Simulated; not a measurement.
# Sb4V4O12, PBE +U: a self-consistent calculation at fixed positions

Program: an electronic-structure code (development build), plane waves with its own PAW datasets. The cell is a known structure type with other elements put in, at an estimated volume. It was generated, and needn't be a real material.

## Input

Lengths are in Å, energies in eV and positions fractional. Keys for the starting density, mixing and convergence are left out.

```yaml
crystal:
  lattice:
    - [0.0, 6.36627889, 4.57011256]
    - [-2.75668228, 4.77471193, 0.0]
    - [5.51336456, 3.18314496, -4.57011256]
  atoms:
    - { symbol: Sb, position: [0.0012, 0.9988, 0.9994], spin: 0.0 }
    - { symbol: Sb, position: [0.5012, 0.9988, 0.4994], spin: 0.0 }
    - { symbol: Sb, position: [0.0012, 0.9988, 0.4994], spin: 0.0 }
    - { symbol: Sb, position: [0.5012, 0.9988, 0.9994], spin: 0.0 }
    - { symbol: V, position: [0.4414, 0.5586, 0.7793], spin: 2.0 }
    - { symbol: V, position: [0.9414, 0.5586, 0.2793], spin: 2.0 }
    - { symbol: V, position: [0.4414, 0.5586, 0.2793], spin: 2.0 }
    - { symbol: V, position: [0.9414, 0.5586, 0.7793], spin: 2.0 }
    - { symbol: O, position: [0.13275, 0.6623, 0.26895], spin: 0.0 }
    - { symbol: O, position: [0.63275, 0.6623, 0.76895], spin: 0.0 }
    - { symbol: O, position: [0.3999, 0.5379, 0.5361], spin: 0.0 }
    - { symbol: O, position: [0.8999, 0.5379, 0.0361], spin: 0.0 }
    - { symbol: O, position: [0.19495, 0.0722, 0.33115], spin: 0.0 }
    - { symbol: O, position: [0.69495, 0.0722, 0.83115], spin: 0.0 }
    - { symbol: O, position: [0.3999, 0.6623, 0.0361], spin: 0.0 }
    - { symbol: O, position: [0.8999, 0.6623, 0.5361], spin: 0.0 }
    - { symbol: O, position: [0.19495, 0.5379, 0.83115], spin: 0.0 }
    - { symbol: O, position: [0.69495, 0.5379, 0.33115], spin: 0.0 }
    - { symbol: O, position: [0.13275, 0.0722, 0.76895], spin: 0.0 }
    - { symbol: O, position: [0.63275, 0.0722, 0.26895], spin: 0.0 }
kpoints:
  mp_grid: { grid: [3, 5, 3], shift: [0.0, 0.0, 0.5] }
magnetization:
  spin_polarized: true
scf:
  occupations: { method: fermi_dirac }
hamiltonian:
  pseudopotentials: { kind: paw }
  xc: pbe
  hubbard:
    projectors: all-electron-ortho-atomic
    sites: [{ species: V, l: d, u_eff: 6.8 }]
basis:
  ecutwfc: 420
```

## Result

- Free energy: -44383.6996 eV per cell, -2219.1850 eV per atom (its zero depends on the PAW datasets)
- Energy extrapolated to zero smearing: -44383.6996 eV per cell
- Valence electrons: 184
- k-points at the start of the run: 23 (the crystal's symmetry wasn't imposed)
- Spin: collinear
- Total spin moment of the cell: about 8.1 μB

Electrons near each atom are the smooth valence density's integral over a sphere (radii in Å: Sb 1.40, V 1.40, O 0.95). The spheres may overlap, only waves up to 11 Å⁻¹ are summed, and the values aren't ionic charges. The spin moments are the program's own, from other spheres that don't overlap.

| Atom | Electrons | Spin moment, μB |
|---|---|---|
| Sb 1 | 12.86 | 0.01 |
| Sb 2 | 12.86 | 0.01 |
| Sb 3 | 12.86 | 0.01 |
| Sb 4 | 12.86 | 0.01 |
| V 5 | 12.83 | 1.53 |
| V 6 | 12.83 | 1.53 |
| V 7 | 12.83 | 1.53 |
| V 8 | 12.83 | 1.53 |
| O 9 | 5.74 | -0.01 |
| O 10 | 5.74 | -0.01 |
| O 11 | 5.73 | -0.01 |
| O 12 | 5.74 | -0.01 |
| O 13 | 5.74 | -0.01 |
| O 14 | 5.73 | -0.01 |
| O 15 | 5.74 | -0.01 |
| O 16 | 5.73 | -0.01 |
| O 17 | 5.73 | -0.01 |
| O 18 | 5.74 | -0.01 |
| O 19 | 5.74 | -0.01 |
| O 20 | 5.74 | -0.01 |

Long-wave Fourier components of the smooth valence density, as its integral over the cell times exp(-iG·r), in electrons:

| h k l | d, Å | Re | Im |
|---|---|---|---|
| 1 1 1 | 4.509 | 0.01 | 0.03 |
| 1 1 -1 | 4.509 | -0.01 | 0.03 |
| 0 1 0 | 3.918 | -6.05 | 27.3 |
| 0 0 2 | 3.918 | -6.04 | 27.3 |
| 2 1 0 | 3.918 | -6.05 | -27.3 |
| 0 1 1 | 3.518 | -0.03 | -0.03 |
| 2 1 -1 | 3.518 | -0.03 | 0.03 |
| 0 1 -1 | 3.490 | -0.02 | -0.04 |
| 2 1 1 | 3.490 | -0.02 | 0.04 |
| 1 1 2 | 3.194 | -0.05 | 0.03 |
| 1 1 -2 | 3.194 | 0.05 | 0.03 |
| 0 1 2 | 2.784 | 46.3 | -8.97 |
| 2 1 -2 | 2.784 | 46.3 | 8.97 |
| 2 0 0 | 2.784 | 46.4 | 9.04 |

This state isn't known to be the ground state.
